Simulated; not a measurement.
# Sn2Lu2Tl2, PBE: a self-consistent calculation at fixed positions

Program: an electronic-structure code (development build), plane waves with its own PAW datasets. The cell is a known structure type with other elements put in, at an estimated volume. It was generated, and needn't be a real material.

## Input

Lengths are in Å, energies in eV and positions fractional. Keys for the starting density, mixing and convergence are left out.

```yaml
crystal:
  lattice:
    - [4.833657, 0.0, 0.0]
    - [-2.416829, 4.186073, 0.0]
    - [0.0, 0.0, 7.541966]
  atoms:
    - { symbol: Sn, position: [0.3333, 0.6667, 0.279] }
    - { symbol: Sn, position: [0.6666, 0.3333, 0.779] }
    - { symbol: Lu, position: [0.0, 0.0, 0.0] }
    - { symbol: Lu, position: [0.0, 0.0, 0.5] }
    - { symbol: Tl, position: [0.3333, 0.6667, 0.685] }
    - { symbol: Tl, position: [0.6666, 0.3333, 0.185] }
kpoints:
  mp_grid: { grid: [4, 4, 3], shift: [0.0, 0.0, 0.0] }
magnetization:
  spin_polarized: false
scf:
  occupations: { method: gaussian, width: 0.0854 }
  lower_state_search: "off"
hamiltonian:
  pseudopotentials: { kind: paw }
  xc: pbe
basis:
  ecutwfc: 420
```

## Result

- Free energy: -64401.4515 eV per cell, -10733.5753 eV per atom (its zero depends on the PAW datasets)
- Energy extrapolated to zero smearing: -64401.4429 eV per cell
- Valence electrons: 104
- k-points at the start of the run: 17
- Spin: not polarised

Electrons near each atom are the smooth valence density's integral over a sphere (radii in Å: Sn 1.40, Lu 1.40, Tl 1.40). The spheres may overlap, only waves up to 11 Å⁻¹ are summed, and the values aren't ionic charges.

| Atom | Electrons |
|---|---|
| Sn 1 | 12.36 |
| Sn 2 | 12.36 |
| Lu 3 | 22.80 |
| Lu 4 | 22.80 |
| Tl 5 | 11.51 |
| Tl 6 | 11.51 |

Long-wave Fourier components of the smooth valence density, as its integral over the cell times exp(-iG·r), in electrons:

| h k l | d, Å | Re | Im |
|---|---|---|---|
| 0 1 0 | 4.186 | 20.6 | 0.00 |
| 1 -1 0 | 4.186 | 20.6 | -0.01 |
| 1 0 0 | 4.186 | 20.6 | -0.01 |
| 0 0 2 | 3.771 | 8.56 | -5.53 |
| 0 1 1 | 3.660 | 2.96 | -8.68 |
| 0 1 -1 | 3.660 | -2.96 | -8.68 |
| 1 -1 1 | 3.660 | 2.96 | -8.68 |
| 1 -1 -1 | 3.660 | -2.96 | -8.68 |
| 1 0 1 | 3.660 | -2.96 | 8.68 |
| 1 0 -1 | 3.660 | 2.96 | 8.68 |
| 0 1 2 | 2.802 | 44.3 | 1.92 |
| 0 1 -2 | 2.802 | 44.3 | -1.92 |
| 1 -1 2 | 2.802 | 44.3 | 1.93 |
| 1 -1 -2 | 2.802 | 44.3 | -1.92 |

This state isn't known to be the ground state.
